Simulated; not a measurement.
# Ca2TmIn, PBEsol: a self-consistent calculation at fixed positions

Program: an electronic-structure code (development build), plane waves with its own PAW datasets. The cell is a known structure type with other elements put in, then strained and with its atoms displaced. It was generated, and needn't be a real material.

## Input

Lengths are in Å, energies in eV and positions fractional. Keys for the starting density, mixing and convergence are left out.

```yaml
crystal:
  lattice:
    - [0.051155, 3.553514, 3.606833]
    - [3.573514, 0.050501, 3.607487]
    - [3.580206, 3.560859, 0.04381]
  atoms:
    - { symbol: Ca, position: [0.242095, 0.246933, 0.276747] }
    - { symbol: Ca, position: [0.744487, 0.777222, 0.74579] }
    - { symbol: Tm, position: [0.489463, 0.485552, 0.506518] }
    - { symbol: In, position: [0.023453, 0.996813, 0.986853] }
kpoints:
  mp_grid: { grid: [5, 5, 5], shift: [0.5, 0.5, 0.5] }
magnetization:
  spin_polarized: false
scf:
  occupations: { method: cold, width: 0.1082 }
  lower_state_search: "off"
hamiltonian:
  pseudopotentials: { kind: paw }
  xc: pbesol
basis:
  ecutwfc: 420
```

## Result

- Free energy: -21907.6146 eV per cell, -5476.9036 eV per atom (its zero depends on the PAW datasets)
- Energy extrapolated to zero smearing: -21907.6471 eV per cell
- Valence electrons: 56
- k-points at the start of the run: 63
- Spin: not polarised

Electrons near each atom are the smooth valence density's integral over a sphere (radii in Å: Ca 1.40, Tm 1.40, In 1.40). The spheres may overlap, only waves up to 11 Å⁻¹ are summed, and the values aren't ionic charges.

| Atom | Electrons |
|---|---|
| Ca 1 | 8.76 |
| Ca 2 | 8.75 |
| Tm 3 | 21.10 |
| In 4 | 11.72 |

Long-wave Fourier components of the smooth valence density, as its integral over the cell times exp(-iG·r), in electrons:

| h k l | d, Å | Re | Im |
|---|---|---|---|
| 1 1 1 | 4.162 | -8.71 | -2.57 |
| 0 0 1 | 4.095 | -10.1 | 1.65 |
| 0 1 0 | 4.084 | -7.31 | -1.58 |
| 1 0 0 | 4.083 | -8.69 | -2.62 |
| 1 1 0 | 3.585 | 13.0 | 2.04 |
| 0 1 1 | 3.551 | 13.2 | 3.64 |
| 1 0 1 | 3.531 | 13.1 | 0.24 |
| 1 2 1 | 2.538 | 29.6 | 1.07 |
| 2 1 1 | 2.531 | 29.7 | 0.77 |
| 1 1 2 | 2.524 | 29.8 | -0.33 |
| 1 0 -1 | 2.507 | 29.5 | 1.14 |
| 0 1 -1 | 2.501 | 29.4 | 1.42 |
| 1 -1 0 | 2.484 | 29.4 | -0.29 |
| 2 2 1 | 2.175 | -6.19 | -4.43 |

This state isn't known to be the ground state.
